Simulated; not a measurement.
# Ag4Cr4S8Rh, PBE: a self-consistent calculation at fixed positions

Program: an electronic-structure code (development build), plane waves with its own PAW datasets. The cell is a crystal's, with a point defect. It was generated, and needn't be a real material.

## Input

Lengths are in Å, energies in eV and positions fractional. Keys for the starting density, mixing and convergence are left out.

```yaml
crystal:
  lattice:
    - [5.381664, 3.095107, -0.030714]
    - [-3.603718, 6.217825, -0.028603]
    - [1.777869, 0.990218, 6.954889]
  atoms:
    - { symbol: Ag, position: [0.347192, 0.748568, 0.460541] }
    - { symbol: Ag, position: [0.351456, 0.247057, 0.449827] }
    - { symbol: Ag, position: [0.840286, 0.996683, 0.465102] }
    - { symbol: Ag, position: [0.851891, 0.495591, 0.479298] }
    - { symbol: Cr, position: [0.009423, 0.001616, 0.997793] }
    - { symbol: Cr, position: [0.990325, 0.491691, 0.012979] }
    - { symbol: Cr, position: [0.485022, 0.741116, 0.018317] }
    - { symbol: Cr, position: [0.495923, 0.239275, 0.985844] }
    - { symbol: S, position: [0.237419, 0.254401, 0.814757] }
    - { symbol: S, position: [0.221201, 0.751482, 0.826496] }
    - { symbol: S, position: [0.730392, 0.992479, 0.80413] }
    - { symbol: S, position: [0.717104, 0.491549, 0.8144] }
    - { symbol: S, position: [0.257614, 0.500725, 0.208059] }
    - { symbol: S, position: [0.267383, 0.020574, 0.202013] }
    - { symbol: S, position: [0.760855, 0.244221, 0.20401] }
    - { symbol: S, position: [0.763019, 0.756658, 0.219545] }
    - { symbol: Rh, position: [0.469051, 0.940459, 0.687836] }
kpoints:
  mp_grid: { grid: [3, 3, 3], shift: [0.0, 0.5, 0.5] }
magnetization:
  spin_polarized: false
scf:
  occupations: { method: fermi_dirac }
  lower_state_search: "off"
hamiltonian:
  pseudopotentials: { kind: paw }
  xc: pbe
basis:
  ecutwfc: 420
```

## Result

- Free energy: -57492.3856 eV per cell, -3381.9050 eV per atom (its zero depends on the PAW datasets)
- Energy extrapolated to zero smearing: -57491.9593 eV per cell
- Valence electrons: 197
- k-points at the start of the run: 14
- Spin: not polarised

Electrons near each atom are the smooth valence density's integral over a sphere (radii in Å: Ag 1.40, Cr 1.40, S 1.32, Rh 1.40). The spheres may overlap, only waves up to 11 Å⁻¹ are summed, and the values aren't ionic charges.

| Atom | Electrons |
|---|---|
| Ag 1 | 18.12 |
| Ag 2 | 17.99 |
| Ag 3 | 18.16 |
| Ag 4 | 17.99 |
| Cr 5 | 13.26 |
| Cr 6 | 13.19 |
| Cr 7 | 13.24 |
| Cr 8 | 13.40 |
| S 9 | 5.41 |
| S 10 | 5.73 |
| S 11 | 5.78 |
| S 12 | 5.39 |
| S 13 | 5.34 |
| S 14 | 5.36 |
| S 15 | 5.32 |
| S 16 | 5.29 |
| Rh 17 | 16.97 |

Long-wave Fourier components of the smooth valence density, as its integral over the cell times exp(-iG·r), in electrons:

| h k l | d, Å | Re | Im |
|---|---|---|---|
| 0 1 0 | 7.186 | 15.0 | 4.09 |
| 0 0 1 | 6.965 | -9.20 | -3.61 |
| 1 0 0 | 5.967 | -15.6 | -3.95 |
| 1 0 1 | 5.314 | 5.28 | -14.1 |
| 0 1 -1 | 5.021 | -1.10 | -15.0 |
| 0 1 1 | 4.981 | -8.53 | 8.43 |
| 1 -1 0 | 4.593 | -15.2 | 2.00 |
| 1 1 0 | 4.589 | -12.1 | -7.64 |
| 1 -1 1 | 4.287 | 6.43 | -14.6 |
| 1 1 1 | 4.258 | 12.3 | -8.12 |
| 1 0 -1 | 4.017 | 5.26 | 8.43 |
| 0 2 0 | 3.593 | 8.84 | 7.31 |
| 1 1 -1 | 3.512 | 0.10 | 8.05 |
| 1 -1 -1 | 3.500 | 3.99 | 8.87 |

This state isn't known to be the ground state.
